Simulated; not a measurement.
# Bi2O3ISm, PBE: a self-consistent calculation at fixed positions

Program: an electronic-structure code (development build), plane waves with its own PAW datasets. The cell is a crystal's, with a point defect. It was generated, and needn't be a real material.

## Input

Lengths are in Å, energies in eV and positions fractional. Keys for the starting density, mixing and convergence are left out.

```yaml
crystal:
  lattice:
    - [3.916251, -0.088932, 0.073703]
    - [-0.088932, 3.903967, -0.016066]
    - [0.179583, -0.039147, 9.753564]
  atoms:
    - { symbol: Bi, position: [0.525136, 0.485339, 0.742389] }
    - { symbol: Bi, position: [0.492376, 0.479129, 0.261422] }
    - { symbol: O, position: [0.504211, 0.002685, 0.863666] }
    - { symbol: O, position: [0.97327, 0.505094, 0.848207] }
    - { symbol: O, position: [0.473982, 0.998758, 0.136889] }
    - { symbol: I, position: [0.019008, 0.001213, 0.497536] }
    - { symbol: Sm, position: [0.002085, 0.996966, 0.00936] }
kpoints:
  mp_grid: { grid: [5, 5, 2], shift: [0.5, 0.5, 0.0] }
magnetization:
  spin_polarized: false
scf:
  occupations: { method: fermi_dirac }
  lower_state_search: "off"
hamiltonian:
  pseudopotentials: { kind: paw }
  xc: pbe
basis:
  ecutwfc: 420
```

## Result

- Free energy: -42251.4876 eV per cell, -6035.9268 eV per atom (its zero depends on the PAW datasets)
- Energy extrapolated to zero smearing: -42251.1188 eV per cell
- Valence electrons: 81
- k-points at the start of the run: 26
- Spin: not polarised

Electrons near each atom are the smooth valence density's integral over a sphere (radii in Å: Bi 1.40, O 0.95, I 1.40, Sm 1.40). The spheres may overlap, only waves up to 11 Å⁻¹ are summed, and the values aren't ionic charges.

| Atom | Electrons |
|---|---|
| Bi 1 | 12.77 |
| Bi 2 | 12.70 |
| O 3 | 5.66 |
| O 4 | 5.69 |
| O 5 | 5.66 |
| I 6 | 15.11 |
| Sm 7 | 13.74 |

Long-wave Fourier components of the smooth valence density, as its integral over the cell times exp(-iG·r), in electrons:

| h k l | d, Å | Re | Im |
|---|---|---|---|
| 0 0 1 | 9.748 | 8.14 | 3.65 |
| 0 0 2 | 4.874 | 0.01 | 4.71 |
| 1 0 0 | 3.911 | -1.65 | -0.38 |
| 0 1 0 | 3.901 | 8.48 | -1.96 |
| 1 0 1 | 3.677 | -7.25 | 4.55 |
| 0 1 -1 | 3.630 | 3.70 | 5.19 |
| 0 1 1 | 3.613 | 2.90 | -4.23 |
| 1 0 -1 | 3.584 | -0.61 | -1.93 |
| 0 0 3 | 3.249 | -11.1 | -0.83 |
| 1 0 2 | 3.107 | 33.6 | 0.79 |
| 0 1 -2 | 3.056 | 35.1 | 7.09 |
| 0 1 2 | 3.035 | 35.0 | -3.50 |
| 1 0 -2 | 2.997 | 35.2 | -5.37 |
| 1 -1 0 | 2.827 | 19.2 | -5.25 |

This state isn't known to be the ground state.
